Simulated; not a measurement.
# SLu, a composed functional: a self-consistent calculation at fixed positions

Program: an electronic-structure code (development build), plane waves with its own PAW datasets. The cell is a known structure type with other elements put in, at an estimated volume. It was generated, and needn't be a real material.

## Input

Lengths are in Å, energies in eV and positions fractional. Keys for the starting density, mixing and convergence are left out.

```yaml
crystal:
  lattice:
    - [0.0, 2.735694, 2.735694]
    - [2.735694, 0.0, 2.735694]
    - [2.735694, 2.735694, 0.0]
  atoms:
    - { symbol: S, position: [0.5, 0.5, 0.5] }
    - { symbol: Lu, position: [0.0, 0.0, 0.0] }
kpoints:
  mp_grid: { grid: [3, 3, 3], shift: [0, 0, 0] }
magnetization:
  spin_polarized: false
scf:
  occupations: { method: fermi_dirac }
hamiltonian:
  pseudopotentials: { kind: paw }
  xc:
    exchange: pbe
    correlation: pbe
    exx: { coeff: 0.348, omega: 0.254 }
basis:
  ecutwfc: 420
```

## Result

The hybrid ran on the mesh above. Its free energy and density were then corrected to a 6×6×6 mesh, by adding the change that a PBE run showed between the two meshes.

- Free energy: -15638.8637 eV per cell, -7819.4318 eV per atom (its zero depends on the PAW datasets)
- Valence electrons: 31
- k-points at the start of the run: 4
- Spin: not polarised

Electrons near each atom are the smooth valence density's integral over a sphere (radii in Å: S 1.32, Lu 1.40). The spheres may overlap, only waves up to 11 Å⁻¹ are summed, and the values aren't ionic charges.

| Atom | Electrons |
|---|---|
| S 1 | 5.53 |
| Lu 2 | 22.90 |

Long-wave Fourier components of the smooth valence density, as its integral over the cell times exp(-iG·r), in electrons:

| h k l | d, Å | Re | Im |
|---|---|---|---|
| 0 0 1 | 3.159 | 14.8 | 0.00 |
| 0 1 0 | 3.159 | 14.8 | 0.00 |
| 1 0 0 | 3.159 | 14.8 | 0.00 |
| 1 1 1 | 3.159 | 14.8 | 0.00 |
| 0 1 1 | 2.736 | 18.4 | 0.00 |
| 1 0 1 | 2.736 | 18.4 | 0.00 |
| 1 1 0 | 2.736 | 18.4 | 0.00 |
| 0 1 -1 | 1.934 | 12.8 | 0.00 |
| 1 0 -1 | 1.934 | 12.8 | 0.00 |
| 1 1 2 | 1.934 | 12.8 | 0.00 |
| 1 2 1 | 1.934 | 12.8 | 0.00 |
| 1 -1 0 | 1.934 | 12.8 | 0.00 |
| 2 1 1 | 1.934 | 12.8 | 0.00 |
| 0 1 2 | 1.650 | 9.85 | 0.00 |

This state isn't known to be the ground state.
